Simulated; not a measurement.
# O8La4AuLi, PBE: a self-consistent calculation at fixed positions

Program: an electronic-structure code (development build), plane waves with its own PAW datasets. The cell is strained, with displaced atoms. It was generated, and needn't be a real material.

## Input

Lengths are in Å, energies in eV and positions fractional. Keys for the starting density, mixing and convergence are left out.

```yaml
crystal:
  lattice:
    - [-5.920247, 0.037539, 0.052241]
    - [0.037499, -5.943021, -0.012066]
    - [-0.075201, 2.984563, 6.371484]
  atoms:
    - { symbol: O, position: [0.747359, 0.751412, 0.998259] }
    - { symbol: O, position: [0.270284, 0.279971, 0.013188] }
    - { symbol: O, position: [0.746908, 0.234959, 0.018484] }
    - { symbol: O, position: [0.250017, 0.760387, 0.991659] }
    - { symbol: La, position: [0.017006, 0.155088, 0.288207] }
    - { symbol: La, position: [0.978305, 0.879829, 0.699863] }
    - { symbol: La, position: [0.481773, 0.346081, 0.702645] }
    - { symbol: La, position: [0.517381, 0.652879, 0.311937] }
    - { symbol: Au, position: [0.512609, 0.000624, 0.017694] }
    - { symbol: O, position: [0.755388, 0.026043, 0.513164] }
    - { symbol: O, position: [0.215725, 0.493312, 0.484406] }
    - { symbol: O, position: [0.218999, 0.993907, 0.468014] }
    - { symbol: O, position: [0.738624, 0.493504, 0.50562] }
    - { symbol: Li, position: [0.978317, 0.504162, 0.986903] }
kpoints:
  mp_grid: { grid: [3, 4, 3], shift: [0.5, 0.0, 0.5] }
magnetization:
  spin_polarized: false
scf:
  occupations: { method: fermi_dirac }
  lower_state_search: "off"
hamiltonian:
  pseudopotentials: { kind: paw }
  xc: pbe
basis:
  ecutwfc: 420
```

## Result

- Free energy: -42910.9594 eV per cell, -3065.0685 eV per atom (its zero depends on the PAW datasets)
- Energy extrapolated to zero smearing: -42910.9591 eV per cell
- Valence electrons: 114
- k-points at the start of the run: 19
- Spin: not polarised

Electrons near each atom are the smooth valence density's integral over a sphere (radii in Å: O 0.95, La 1.40, Au 1.40, Li 1.40). The spheres may overlap, only waves up to 11 Å⁻¹ are summed, and the values aren't ionic charges.

| Atom | Electrons |
|---|---|
| O 1 | 5.61 |
| O 2 | 5.55 |
| O 3 | 5.66 |
| O 4 | 5.58 |
| La 5 | 8.32 |
| La 6 | 8.20 |
| La 7 | 8.15 |
| La 8 | 8.16 |
| Au 9 | 18.14 |
| O 10 | 5.67 |
| O 11 | 5.65 |
| O 12 | 5.67 |
| O 13 | 5.64 |
| Li 14 | 2.85 |

Long-wave Fourier components of the smooth valence density, as the integral over the cell of the density times exp(-iG·r), in electrons:

| h k l | d, Å | Re | Im |
|---|---|---|---|
| 0 0 1 | 6.365 | 8.74 | -3.45 |
| 1 0 0 | 5.919 | -12.8 | 2.03 |
| 0 1 -1 | 5.393 | 14.6 | 1.95 |
| 0 1 0 | 5.377 | 14.6 | -2.18 |
| 1 0 1 | 4.373 | -16.4 | 2.13 |
| 1 0 -1 | 4.297 | -12.5 | -0.19 |
| 1 -1 1 | 4.024 | -4.75 | 3.01 |
| 1 -1 0 | 3.988 | -0.13 | 2.25 |
| 1 1 0 | 3.972 | -2.11 | 2.08 |
| 1 1 -1 | 3.949 | -1.25 | 0.80 |
| 0 1 -2 | 3.460 | 12.9 | 4.47 |
| 0 1 1 | 3.447 | 10.1 | -0.42 |
| 0 0 2 | 3.182 | 36.3 | -1.88 |
| 1 -1 2 | 3.015 | -27.7 | 2.64 |

This state isn't known to be the ground state.
